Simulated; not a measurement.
# N3C2SH5, r2SCAN: a self-consistent calculation at fixed positions

Program: an electronic-structure code (development build), plane waves with its own PAW datasets. The system is an isolated atom, molecule or cluster in a periodic box.

## Input

Lengths are in Å, energies in eV and positions fractional. Keys for the starting density, mixing and convergence are left out.

```yaml
crystal:
  lattice:
    - [11.877541, 0.0, 0.0]
    - [0.0, 10.626119, 0.0]
    - [0.0, 0.0, 12.700012]
  atoms:
    - { symbol: "N", position: [0.539874944, 0.533730895, 0.506620925] }
    - { symbol: C, position: [0.591343889, 0.462648504, 0.413685804] }
    - { symbol: "N", position: [0.553494899, 0.473296392, 0.598144406] }
    - { symbol: S, position: [0.477152463, 0.414431488, 0.335782519] }
    - { symbol: "N", position: [0.370377965, 0.484128352, 0.414504519] }
    - { symbol: C, position: [0.417491785, 0.548907527, 0.495053708] }
    - { symbol: H, position: [0.638524621, 0.401316992, 0.449174496] }
    - { symbol: H, position: [0.632568938, 0.526298375, 0.373179929] }
    - { symbol: H, position: [0.640965906, 0.47428261, 0.613782939] }
    - { symbol: H, position: [0.5303539, 0.528378017, 0.664217481] }
    - { symbol: H, position: [0.359034094, 0.598683008, 0.555944031] }
kpoints:
  mp_grid: { grid: [1, 1, 1], shift: [0.0, 0.0, 0.0] }
magnetization:
  spin_polarized: false
scf:
  occupations: { method: fixed }
  lower_state_search: "off"
hamiltonian:
  pseudopotentials: { kind: paw }
  xc: r2scan
basis:
  ecutwfc: 500
```

## Result

- Free energy: -2639.6095 eV per cell, -239.9645 eV per atom (its zero depends on the PAW datasets)
- Valence electrons: 34
- k-points at the start of the run: 1
- Spin: not polarised

Electrons near each atom are the smooth valence density's integral over a sphere (radii in Å: N 1.02, C 1.06, S 1.32, H 0.66). The spheres may overlap, only waves up to 11 Å⁻¹ are summed, and the values aren't ionic charges.

| Atom | Electrons |
|---|---|
| N 1 | 5.64 |
| C 2 | 4.83 |
| N 3 | 5.62 |
| S 4 | 5.77 |
| N 5 | 5.11 |
| C 6 | 4.58 |
| H 7 | 1.05 |
| H 8 | 1.05 |
| H 9 | 0.91 |
| H 10 | 0.89 |
| H 11 | 0.77 |

Long-wave Fourier components of the smooth valence density, as its integral over the cell times exp(-iG·r), in electrons:

| h k l | d, Å | Re | Im |
|---|---|---|---|
| 0 0 1 | 12.700 | -26.9 | -5.88 |
| 1 0 0 | 11.877 | -28.3 | 0.06 |
| 0 1 0 | 10.626 | -30.8 | -2.84 |
| 1 0 1 | 8.675 | 20.1 | 4.55 |
| 1 0 -1 | 8.675 | 24.5 | -4.53 |
| 0 1 1 | 8.150 | 21.8 | 5.92 |
| 0 1 -1 | 8.150 | 27.3 | -3.73 |
| 1 1 0 | 7.919 | 26.5 | 2.32 |
| 1 -1 0 | 7.919 | 24.6 | -2.70 |
| 1 1 1 | 6.720 | -16.8 | -3.95 |
| 1 1 -1 | 6.720 | -25.8 | 2.26 |
| 1 -1 1 | 6.720 | -19.6 | -3.14 |
| 1 -1 -1 | 6.720 | -18.9 | 5.06 |
| 0 0 2 | 6.350 | 12.1 | 6.31 |

This state isn't known to be the ground state.
